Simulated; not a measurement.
# Al2B2O7, PBE: a self-consistent calculation at fixed positions

Program: an electronic-structure code (development build), plane waves with its own PAW datasets. The cell is disordered. It was generated, and needn't be a real material.

## Input

Lengths are in Å, energies in eV and positions fractional. Keys for the starting density, mixing and convergence are left out.

```yaml
crystal:
  lattice:
    - [4.667272, 0.908639, 0.237366]
    - [-0.588882, 4.373115, -0.492997]
    - [-0.048852, -0.373112, 4.452722]
  atoms:
    - { symbol: Al, position: [0.671343, 0.693452, 0.123335] }
    - { symbol: Al, position: [0.461709, 0.531425, 0.60151] }
    - { symbol: B, position: [0.999847, 0.385417, 0.543224] }
    - { symbol: B, position: [0.045124, 0.860631, 0.646146] }
    - { symbol: O, position: [0.335152, 0.116733, 0.307999] }
    - { symbol: O, position: [0.770677, 0.236222, 0.84564] }
    - { symbol: O, position: [0.076767, 0.322943, 0.072064] }
    - { symbol: O, position: [0.377752, 0.988071, 0.900588] }
    - { symbol: O, position: [0.061788, 0.919425, 0.10385] }
    - { symbol: O, position: [0.5864, 0.995973, 0.562002] }
    - { symbol: O, position: [0.727947, 0.193586, 0.259018] }
kpoints:
  mp_grid: { grid: [4, 4, 4], shift: [0.0, 0.5, 0.5] }
magnetization:
  spin_polarized: false
scf:
  occupations: { method: cold, width: 0.0205 }
  lower_state_search: "off"
hamiltonian:
  pseudopotentials: { kind: paw }
  xc: pbe
basis:
  ecutwfc: 420
```

## Result

- Free energy: -5326.9510 eV per cell, -484.2683 eV per atom (its zero depends on the PAW datasets)
- Energy extrapolated to zero smearing: -5326.9510 eV per cell
- Valence electrons: 54
- k-points at the start of the run: 32
- Spin: not polarised

Electrons near each atom are the smooth valence density's integral over a sphere (radii in Å: Al 1.40, B 1.15, O 0.95). The spheres may overlap, only waves up to 11 Å⁻¹ are summed, and the values aren't ionic charges.

| Atom | Electrons |
|---|---|
| Al 1 | 2.21 |
| Al 2 | 2.32 |
| B 3 | 2.42 |
| B 4 | 2.30 |
| O 5 | 5.51 |
| O 6 | 5.52 |
| O 7 | 5.44 |
| O 8 | 5.52 |
| O 9 | 5.51 |
| O 10 | 5.56 |
| O 11 | 5.56 |

Long-wave Fourier components of the smooth valence density, as its integral over the cell times exp(-iG·r), in electrons:

| h k l | d, Å | Re | Im |
|---|---|---|---|
| 1 0 0 | 4.752 | 0.51 | 0.83 |
| 0 0 1 | 4.383 | 5.70 | -4.19 |
| 0 1 0 | 4.351 | 16.4 | -13.2 |
| 0 1 -1 | 3.437 | 5.06 | -1.08 |
| 1 1 0 | 3.305 | -1.61 | -3.11 |
| 1 0 1 | 3.277 | 4.14 | -6.68 |
| 1 0 -1 | 3.169 | 10.1 | -0.44 |
| 1 -1 0 | 3.120 | -11.6 | -1.94 |
| 0 1 1 | 2.827 | -3.73 | -3.66 |
| 1 1 -1 | 2.811 | 3.87 | -5.86 |
| 1 -1 1 | 2.760 | -1.65 | -5.97 |
| 1 1 1 | 2.496 | 5.49 | -5.33 |
| 2 0 0 | 2.376 | -0.94 | -2.51 |
| 1 -1 -1 | 2.369 | 3.00 | 3.08 |

This state isn't known to be the ground state.
